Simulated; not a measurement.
# Eu2Hg4, PBE +U: a self-consistent calculation at fixed positions

Program: an electronic-structure code (development build), plane waves with its own PAW datasets. The cell matches entry 1524568 of the Crystallography Open Database, at 1.032 times its volume per atom.

## Input

Lengths are in Å, energies in eV and positions fractional. Keys for the starting density, mixing and convergence are left out.

```yaml
crystal:
  lattice:
    - [5.02201467, 0.0, 3.74377552]
    - [-2.51100733, 4.34919606, 0.0]
    - [5.02201467, 0.0, -3.74377552]
  atoms:
    - { symbol: Eu, position: [0.0, 0.0, 0.0], spin: 7.0 }
    - { symbol: Eu, position: [0.5, 0.0, 0.5], spin: -7.0 }
    - { symbol: Hg, position: [0.41665, 0.6667, 0.91665], spin: 0.0 }
    - { symbol: Hg, position: [0.91665, 0.6667, 0.41665], spin: 0.0 }
    - { symbol: Hg, position: [0.0833, 0.3333, 0.5833], spin: 0.0 }
    - { symbol: Hg, position: [0.5833, 0.3333, 0.0833], spin: 0.0 }
kpoints:
  mp_grid: { grid: [3, 4, 3], shift: [0.0, 0.5, 0.0] }
magnetization:
  spin_polarized: true
scf:
  occupations: { method: gaussian, width: 0.0509 }
hamiltonian:
  pseudopotentials: { kind: paw }
  xc: pbe
  hubbard:
    projectors: all-electron-ortho-atomic
    sites: [{ species: Eu, l: f, u_eff: 3.4 }]
basis:
  ecutwfc: 420
```

## Result

- Free energy: -72789.3115 eV per cell, -12131.5519 eV per atom (its zero depends on the PAW datasets)
- Energy extrapolated to zero smearing: -72789.3106 eV per cell
- Valence electrons: 114
- k-points at the start of the run: 12
- Spin: collinear
- Total spin moment of the cell: about 0.0 μB

Electrons near each atom are the smooth valence density's integral over a sphere (radii in Å: Eu 1.40, Hg 1.40). The spheres may overlap, only waves up to 11 Å⁻¹ are summed, and the values aren't ionic charges. The spin moments are the program's own, from other spheres that don't overlap.

| Atom | Electrons | Spin moment, μB |
|---|---|---|
| Eu 1 | 14.81 | 6.97 |
| Eu 2 | 14.81 | -6.97 |
| Hg 3 | 18.63 | 0.00 |
| Hg 4 | 18.63 | 0.00 |
| Hg 5 | 18.63 | 0.00 |
| Hg 6 | 18.63 | 0.00 |

Long-wave Fourier components of the smooth valence density, as its integral over the cell times exp(-iG·r), in electrons:

| h k l | d, Å | Re | Im |
|---|---|---|---|
| 0 1 0 | 4.349 | -6.47 | 0.00 |
| 1 0 1 | 4.349 | -6.50 | -0.01 |
| 1 -1 1 | 4.349 | -6.48 | -0.01 |
| 1 0 -1 | 3.744 | -35.6 | 0.00 |
| 1 1 -1 | 2.837 | 42.4 | 0.00 |
| 1 -1 -1 | 2.837 | 42.4 | 0.00 |
| 0 0 2 | 2.837 | 42.4 | 0.01 |
| 2 0 0 | 2.837 | 42.4 | 0.01 |
| 0 1 -2 | 2.837 | 42.4 | -0.01 |
| 2 -1 0 | 2.837 | 42.4 | 0.01 |
| 1 1 1 | 2.511 | 58.3 | 0.01 |
| 1 -2 1 | 2.511 | 58.2 | 0.01 |
| 2 -1 2 | 2.511 | 58.2 | 0.03 |
| 0 2 0 | 2.175 | -3.74 | 0.00 |

This state isn't known to be the ground state.
